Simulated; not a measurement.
# Te4Pb4, PBE0: a self-consistent calculation at fixed positions

Program: an electronic-structure code (development build), plane waves with its own PAW datasets. The cell is strained, with displaced atoms. It was generated, and needn't be a real material.

## Input

Lengths are in Å, energies in eV and positions fractional. Keys for the starting density, mixing and convergence are left out.

```yaml
crystal:
  lattice:
    - [-3.301317, 6.287733, 3.077421]
    - [3.155825, -3.42499, 6.571596]
    - [3.178145, 3.155287, -0.146012]
  atoms:
    - { symbol: Te, position: [0.264946, 0.393799, 0.864429] }
    - { symbol: Te, position: [0.245978, 0.867912, 0.398601] }
    - { symbol: Te, position: [0.748345, 0.11013, 0.58618] }
    - { symbol: Te, position: [0.745381, 0.628222, 0.122767] }
    - { symbol: Pb, position: [0.976478, 0.977322, 0.018938] }
    - { symbol: Pb, position: [0.986189, 0.477613, 0.473616] }
    - { symbol: Pb, position: [0.514017, 0.758604, 0.766738] }
    - { symbol: Pb, position: [0.507963, 0.240766, 0.242918] }
kpoints:
  mp_grid: { grid: [2, 1, 3], shift: [0, 0, 0] }
magnetization:
  spin_polarized: false
scf:
  occupations: { method: fermi_dirac }
hamiltonian:
  pseudopotentials: { kind: paw }
  xc: pbe0
basis:
  ecutwfc: 420
```

## Result

The hybrid ran on the mesh above. Its free energy and density were then corrected to a 3×3×4 mesh, by adding the change that a PBE run showed between the two meshes.

- Free energy: -75565.1044 eV per cell, -9445.6380 eV per atom (its zero depends on the PAW datasets)
- Valence electrons: 120
- k-points at the start of the run: 4
- Spin: not polarised

Electrons near each atom are the smooth valence density's integral over a sphere (radii in Å: Te 1.40, Pb 1.40). The spheres may overlap, only waves up to 11 Å⁻¹ are summed, and the values aren't ionic charges.

| Atom | Electrons |
|---|---|
| Te 1 | 14.11 |
| Te 2 | 14.10 |
| Te 3 | 14.19 |
| Te 4 | 14.16 |
| Pb 5 | 11.89 |
| Pb 6 | 11.85 |
| Pb 7 | 11.90 |
| Pb 8 | 11.85 |

Long-wave Fourier components of the smooth valence density, as its integral over the cell times exp(-iG·r), in electrons:

| h k l | d, Å | Re | Im |
|---|---|---|---|
| 0 1 0 | 7.911 | 0.90 | 3.02 |
| 1 0 0 | 7.356 | -1.68 | 4.52 |
| 1 -1 0 | 5.955 | 0.07 | 2.43 |
| 1 1 0 | 4.955 | 0.07 | 3.92 |
| 0 0 1 | 4.331 | -1.90 | -3.11 |
| 1 0 1 | 4.227 | 1.39 | -2.74 |
| 0 2 0 | 3.955 | 2.72 | 4.97 |
| 1 -1 1 | 3.902 | 3.42 | 1.81 |
| 0 1 1 | 3.799 | -5.66 | 2.90 |
| 0 1 -1 | 3.799 | -8.34 | 4.70 |
| 1 -2 0 | 3.783 | -8.58 | -4.01 |
| 2 0 0 | 3.678 | -8.89 | 2.32 |
| 2 -1 0 | 3.595 | -1.53 | 1.56 |
| 1 1 1 | 3.576 | -8.55 | 1.64 |

This state isn't known to be the ground state.
